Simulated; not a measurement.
# Re4Te2O2, LDA: a self-consistent calculation at fixed positions

Program: an electronic-structure code (development build), plane waves with its own PAW datasets. The cell is a known structure type with other elements put in, then strained and with its atoms displaced. It was generated, and needn't be a real material.

## Input

Lengths are in Å, energies in eV and positions fractional. Keys for the starting density, mixing and convergence are left out.

```yaml
crystal:
  lattice:
    - [4.180361, 0.002205, 0.003571]
    - [0.002205, 4.18981, 0.000696]
    - [0.007054, 0.001375, 8.27711]
  atoms:
    - { symbol: Re, position: [0.696728, 0.760808, 0.161307], spin: 2, spin_axis: [0.00085, 0.00017, 1.0] }
    - { symbol: Re, position: [0.272707, 0.217785, 0.851066], spin: -2, spin_axis: [0.00085, 0.00017, 1.0] }
    - { symbol: Re, position: [0.26345, 0.760697, 0.500265], spin: 2, spin_axis: [0.00085, 0.00017, 1.0] }
    - { symbol: Re, position: [0.683533, 0.250981, 0.505109], spin: -2, spin_axis: [0.00085, 0.00017, 1.0] }
    - { symbol: Te, position: [0.214359, 0.278451, 0.209226] }
    - { symbol: Te, position: [0.728995, 0.652426, 0.765053] }
    - { symbol: O, position: [0.795622, 0.776615, 0.409295] }
    - { symbol: O, position: [0.249417, 0.225151, 0.578223] }
kpoints:
  mp_grid: { grid: [4, 4, 2], shift: [0.5, 0.5, 0.0] }
magnetization:
  noncollinear: true
  spin_orbit: false
scf:
  occupations: { method: fermi_dirac }
hamiltonian:
  pseudopotentials: { kind: paw }
  xc: lda
basis:
  ecutwfc: 420
```

## Result

- Free energy: -57180.7607 eV per cell, -7147.5951 eV per atom (its zero depends on the PAW datasets)
- Energy extrapolated to zero smearing: -57180.5607 eV per cell
- Valence electrons: 104
- k-points at the start of the run: 16
- Spin: spinor wavefunctions
- Total spin moment of the cell: about (0.0, 0.0, 0.5) μB

Electrons near each atom are the smooth valence density's integral over a sphere (radii in Å: Re 1.40, Te 1.40, O 0.95). The spheres may overlap, only waves up to 11 Å⁻¹ are summed, and the values aren't ionic charges. The spin moments are the program's own, under a smooth weight round each atom that overlaps its neighbours', so an atom can show some of a neighbour's spin and they needn't add up to the total.

| Atom | Electrons | Spin moment (x, y, z), μB |
|---|---|---|
| Re 1 | 13.30 | 0.00, 0.00, 0.11 |
| Re 2 | 13.26 | 0.00, 0.00, 0.21 |
| Re 3 | 13.67 | 0.00, 0.00, 0.00 |
| Re 4 | 13.81 | 0.00, 0.00, 0.01 |
| Te 5 | 14.08 | 0.00, 0.00, 0.00 |
| Te 6 | 14.14 | 0.00, 0.00, 0.00 |
| O 7 | 5.65 | 0.00, 0.00, 0.01 |
| O 8 | 5.74 | 0.00, 0.00, 0.01 |

Long-wave Fourier components of the smooth valence density, as its integral over the cell times exp(-iG·r), in electrons:

| h k l | d, Å | Re | Im |
|---|---|---|---|
| 0 0 1 | 8.277 | -16.7 | -0.11 |
| 0 1 0 | 4.190 | -3.75 | -1.82 |
| 1 0 0 | 4.180 | -7.95 | -1.41 |
| 0 0 2 | 4.139 | -3.50 | -3.28 |
| 0 1 1 | 3.739 | 0.48 | -5.78 |
| 0 1 -1 | 3.738 | -3.51 | 1.21 |
| 1 0 1 | 3.734 | 0.86 | -4.43 |
| 1 0 -1 | 3.729 | 2.59 | 1.61 |
| 1 1 0 | 2.961 | -24.3 | -5.99 |
| 1 -1 0 | 2.958 | 24.5 | -4.63 |
| 0 1 2 | 2.945 | 8.15 | -0.36 |
| 0 1 -2 | 2.944 | 6.02 | -2.26 |
| 1 0 2 | 2.944 | -1.01 | -2.20 |
| 1 0 -2 | 2.939 | -4.09 | -4.75 |

This state isn't known to be the ground state.
